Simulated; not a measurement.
# CaB2, r2SCAN: a self-consistent calculation at fixed positions

Program: an electronic-structure code (development build), plane waves with its own PAW datasets. The cell is a known structure type with other elements put in, then strained and with its atoms displaced. It was generated, and needn't be a real material.

## Input

Lengths are in Å, energies in eV and positions fractional. Keys for the starting density, mixing and convergence are left out.

```yaml
crystal:
  lattice:
    - [3.450834, 0.029508, 0.000333]
    - [-1.699862, 3.005584, 0.003856]
    - [0.000449, 0.006274, 4.506316]
  atoms:
    - { symbol: Ca, position: [0.001035, 0.993217, 0.000573] }
    - { symbol: B, position: [0.340862, 0.669327, 0.401235] }
    - { symbol: B, position: [0.673955, 0.353058, 0.595426] }
kpoints:
  mp_grid: { grid: [6, 6, 4], shift: [0.0, 0.0, 0.5] }
magnetization:
  spin_polarized: false
scf:
  occupations: { method: fermi_dirac, width: 0.0101 }
  lower_state_search: "off"
hamiltonian:
  pseudopotentials: { kind: paw }
  xc: r2scan
basis:
  ecutwfc: 500
```

## Result

- Free energy: -2132.6029 eV per cell, -710.8676 eV per atom (its zero depends on the PAW datasets)
- Energy extrapolated to zero smearing: -2132.6026 eV per cell
- Valence electrons: 16
- k-points at the start of the run: 72
- Spin: not polarised

Electrons near each atom are the smooth valence density's integral over a sphere (radii in Å: Ca 1.40, B 1.15). The spheres may overlap, only waves up to 11 Å⁻¹ are summed, and the values aren't ionic charges.

| Atom | Electrons |
|---|---|
| Ca 1 | 8.55 |
| B 2 | 2.40 |
| B 3 | 2.39 |

Long-wave Fourier components of the smooth valence density, as its integral over the cell times exp(-iG·r), in electrons:

| h k l | d, Å | Re | Im |
|---|---|---|---|
| 0 0 1 | 4.506 | 3.86 | -0.06 |
| 0 1 0 | 3.020 | 4.20 | 0.35 |
| 1 0 0 | 3.018 | 4.32 | 0.03 |
| 1 -1 0 | 2.974 | 4.41 | -0.30 |
| 0 1 1 | 2.512 | 6.46 | 0.08 |
| 1 0 1 | 2.510 | 4.52 | -0.04 |
| 1 0 -1 | 2.506 | 6.39 | -0.11 |
| 0 1 -1 | 2.506 | 4.61 | 0.23 |
| 1 -1 -1 | 2.484 | 4.38 | -0.22 |
| 1 -1 1 | 2.481 | 6.22 | -0.19 |
| 0 0 2 | 2.253 | 4.41 | -0.02 |
| 0 1 2 | 1.808 | 2.70 | 0.13 |
| 1 0 2 | 1.807 | 3.40 | -0.05 |
| 1 0 -2 | 1.804 | 2.71 | 0.03 |

This state isn't known to be the ground state.
